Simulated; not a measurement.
# Ge4Cs8F24, a composed functional: a self-consistent calculation at fixed positions

Program: an electronic-structure code (development build), plane waves with its own PAW datasets. The cell is disordered. It was generated, and needn't be a real material.

## Input

Lengths are in Å, energies in eV and positions fractional. Keys for the starting density, mixing and convergence are left out.

```yaml
crystal:
  lattice:
    - [9.240506, -2.14577, 0.839952]
    - [0.137487, 8.639796, -0.592844]
    - [0.372206, 0.444867, 8.792266]
  atoms:
    - { symbol: Ge, position: [0.754145, 0.196323, 0.409441] }
    - { symbol: Ge, position: [0.376865, 0.575514, 0.109353] }
    - { symbol: Ge, position: [0.88951, 0.986193, 0.306669] }
    - { symbol: Ge, position: [0.691944, 0.464288, 0.420197] }
    - { symbol: Cs, position: [0.053484, 0.393863, 0.248353] }
    - { symbol: Cs, position: [0.557102, 0.698581, 0.783076] }
    - { symbol: Cs, position: [0.791622, 0.615229, 0.074446] }
    - { symbol: Cs, position: [0.249237, 0.715337, 0.535467] }
    - { symbol: Cs, position: [0.620299, 0.257493, 0.754319] }
    - { symbol: Cs, position: [0.183944, 0.840306, 0.12574] }
    - { symbol: Cs, position: [0.605424, 0.995917, 0.134055] }
    - { symbol: Cs, position: [0.044589, 0.328847, 0.78732] }
    - { symbol: F, position: [0.710121, 0.800487, 0.325217] }
    - { symbol: F, position: [0.613454, 0.313892, 0.080223] }
    - { symbol: F, position: [0.557898, 0.037805, 0.461438] }
    - { symbol: F, position: [0.351148, 0.349606, 0.730673] }
    - { symbol: F, position: [0.876667, 0.454177, 0.553918] }
    - { symbol: F, position: [0.388608, 0.067024, 0.94817] }
    - { symbol: F, position: [0.282521, 0.047744, 0.473843] }
    - { symbol: F, position: [0.786505, 0.663717, 0.544863] }
    - { symbol: F, position: [0.132352, 0.86069, 0.803963] }
    - { symbol: F, position: [0.570946, 0.859958, 0.508503] }
    - { symbol: F, position: [0.212423, 0.063325, 0.885535] }
    - { symbol: F, position: [0.530666, 0.223346, 0.450383] }
    - { symbol: F, position: [0.874619, 0.929847, 0.826001] }
    - { symbol: F, position: [0.418578, 0.958971, 0.787661] }
    - { symbol: F, position: [0.245605, 0.382617, 0.472356] }
    - { symbol: F, position: [0.763607, 0.03427, 0.58202] }
    - { symbol: F, position: [0.318659, 0.447393, 0.902837] }
    - { symbol: F, position: [0.457969, 0.374141, 0.12142] }
    - { symbol: F, position: [0.974279, 0.958428, 0.977762] }
    - { symbol: F, position: [0.147704, 0.116427, 0.402632] }
    - { symbol: F, position: [0.904974, 0.639412, 0.366529] }
    - { symbol: F, position: [0.096151, 0.102446, 0.223355] }
    - { symbol: F, position: [0.320923, 0.190771, 0.60905] }
    - { symbol: F, position: [0.629934, 0.686226, 0.466661] }
kpoints:
  mp_grid: { grid: [2, 2, 2], shift: [0.5, 0.0, 0.0] }
magnetization:
  spin_polarized: false
scf:
  occupations: { method: fermi_dirac }
  lower_state_search: "off"
hamiltonian:
  pseudopotentials: { kind: paw }
  xc: { exchange: { rpbe: 0.69, b88: 0.31 }, correlation: lda }
basis:
  ecutwfc: 420
```

## Result

- Free energy: -82966.3071 eV per cell, -2304.6196 eV per atom (its zero depends on the PAW datasets)
- Energy extrapolated to zero smearing: -82965.9514 eV per cell
- Valence electrons: 296
- k-points at the start of the run: 4
- Spin: not polarised

Electrons near each atom are the smooth valence density's integral over a sphere (radii in Å: Ge 1.40, Cs 1.40, F 0.96). The spheres may overlap, only waves up to 11 Å⁻¹ are summed, and the values aren't ionic charges.

| Atom | Electrons |
|---|---|
| Ge 1 | 12.90 |
| Ge 2 | 12.59 |
| Ge 3 | 12.65 |
| Ge 4 | 12.64 |
| Cs 5 | 6.76 |
| Cs 6 | 6.75 |
| Cs 7 | 6.74 |
| Cs 8 | 6.72 |
| Cs 9 | 6.76 |
| Cs 10 | 6.74 |
| Cs 11 | 6.76 |
| Cs 12 | 6.70 |
| F 13 | 6.77 |
| F 14 | 6.71 |
| F 15 | 6.69 |
| F 16 | 6.59 |
| F 17 | 6.67 |
| F 18 | 6.59 |
| F 19 | 6.55 |
| F 20 | 6.68 |
| F 21 | 6.56 |
| F 22 | 6.63 |
| F 23 | 6.50 |
| F 24 | 6.69 |
| F 25 | 6.54 |
| F 26 | 6.60 |
| F 27 | 6.64 |
| F 28 | 6.66 |
| F 29 | 6.66 |
| F 30 | 6.64 |
| F 31 | 6.56 |
| F 32 | 6.56 |
| F 33 | 6.70 |
| F 34 | 6.71 |
| F 35 | 6.49 |
| F 36 | 6.74 |

Long-wave Fourier components of the smooth valence density, as its integral over the cell times exp(-iG·r), in electrons:

| h k l | d, Å | Re | Im |
|---|---|---|---|
| 1 0 0 | 9.236 | -22.1 | 14.0 |
| 0 0 1 | 8.750 | -39.1 | -19.2 |
| 0 1 0 | 8.458 | 21.7 | -17.9 |
| 1 -1 0 | 7.036 | 29.5 | -13.9 |
| 1 0 1 | 6.758 | 29.3 | -53.4 |
| 0 1 1 | 6.107 | 0.83 | 17.0 |
| 0 1 -1 | 6.056 | -1.59 | 3.46 |
| 1 0 -1 | 6.012 | -25.5 | -28.6 |
| 1 -1 1 | 5.717 | 22.6 | -7.10 |
| 1 1 0 | 5.661 | -1.97 | 5.19 |
| 1 -1 -1 | 5.276 | 7.23 | 6.57 |
| 1 1 1 | 4.929 | 33.9 | -1.18 |
| 2 0 0 | 4.618 | -29.2 | 3.29 |
| 1 1 -1 | 4.594 | 28.9 | 28.7 |

This state isn't known to be the ground state.
